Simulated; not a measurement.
# CuC2H6, a composed functional: a self-consistent calculation at fixed positions

Program: an electronic-structure code (development build), plane waves with its own PAW datasets. The system is an isolated atom, molecule or cluster in a periodic box.

## Input

Lengths are in Å, energies in eV and positions fractional. Keys for the starting density, mixing and convergence are left out.

```yaml
crystal:
  lattice:
    - [14.016748, 0.0, 0.0]
    - [0.0, 13.031567, 0.0]
    - [0.0, 0.0, 13.00399]
  atoms:
    - { symbol: Cu, position: [0.501933815, 0.495830827, 0.503415684] }
    - { symbol: C, position: [0.396461135, 0.561208813, 0.574279171] }
    - { symbol: H, position: [0.414405946, 0.639614703, 0.593938567] }
    - { symbol: H, position: [0.335055268, 0.563633884, 0.510714416] }
    - { symbol: H, position: [0.377861077, 0.518859216, 0.638850451] }
    - { symbol: C, position: [0.608580911, 0.429418961, 0.435645052] }
    - { symbol: H, position: [0.664944732, 0.480451023, 0.429204032] }
    - { symbol: H, position: [0.628872524, 0.360385297, 0.479309135] }
    - { symbol: H, position: [0.593521294, 0.405754317, 0.361149549] }
kpoints:
  mp_grid: { grid: [1, 1, 1], shift: [0, 0, 0] }
magnetization:
  spin_polarized: false
scf:
  occupations: { method: fermi_dirac }
hamiltonian:
  pseudopotentials: { kind: paw }
  xc: { preset: r2scan0, exx: 0.335 }
basis:
  ecutwfc: 500
```

## Result

- Free energy: -7223.3858 eV per cell, -802.5984 eV per atom (its zero depends on the PAW datasets)
- Valence electrons: 33
- k-points at the start of the run: 1
- Spin: not polarised

Electrons near each atom are the smooth valence density's integral over a sphere (radii in Å: Cu 1.40, C 1.06, H 0.66). The spheres may overlap, only waves up to 11 Å⁻¹ are summed, and the values aren't ionic charges.

| Atom | Electrons |
|---|---|
| Cu 1 | 18.55 |
| C 2 | 4.38 |
| H 3 | 0.88 |
| H 4 | 0.76 |
| H 5 | 0.94 |
| C 6 | 4.55 |
| H 7 | 0.95 |
| H 8 | 0.86 |
| H 9 | 0.94 |

Long-wave Fourier components of the smooth valence density, as its integral over the cell times exp(-iG·r), in electrons:

| h k l | d, Å | Re | Im |
|---|---|---|---|
| 1 0 0 | 14.017 | -28.8 | 0.45 |
| 0 1 0 | 13.032 | -30.7 | -0.91 |
| 0 0 1 | 13.004 | -30.6 | 0.65 |
| 1 1 0 | 9.544 | 30.7 | 0.47 |
| 1 -1 0 | 9.544 | 23.4 | -1.02 |
| 1 0 1 | 9.533 | 30.7 | -1.20 |
| 1 0 -1 | 9.533 | 23.3 | 0.13 |
| 0 1 1 | 9.205 | 26.2 | 0.24 |
| 0 1 -1 | 9.205 | 31.0 | 1.50 |
| 1 1 1 | 7.694 | -30.1 | 0.22 |
| 1 1 -1 | 7.694 | -27.2 | -0.94 |
| 1 -1 1 | 7.694 | -27.3 | 1.80 |
| 1 -1 -1 | 7.694 | -17.1 | 0.38 |
| 2 0 0 | 7.008 | 19.4 | -0.61 |

This state isn't known to be the ground state.
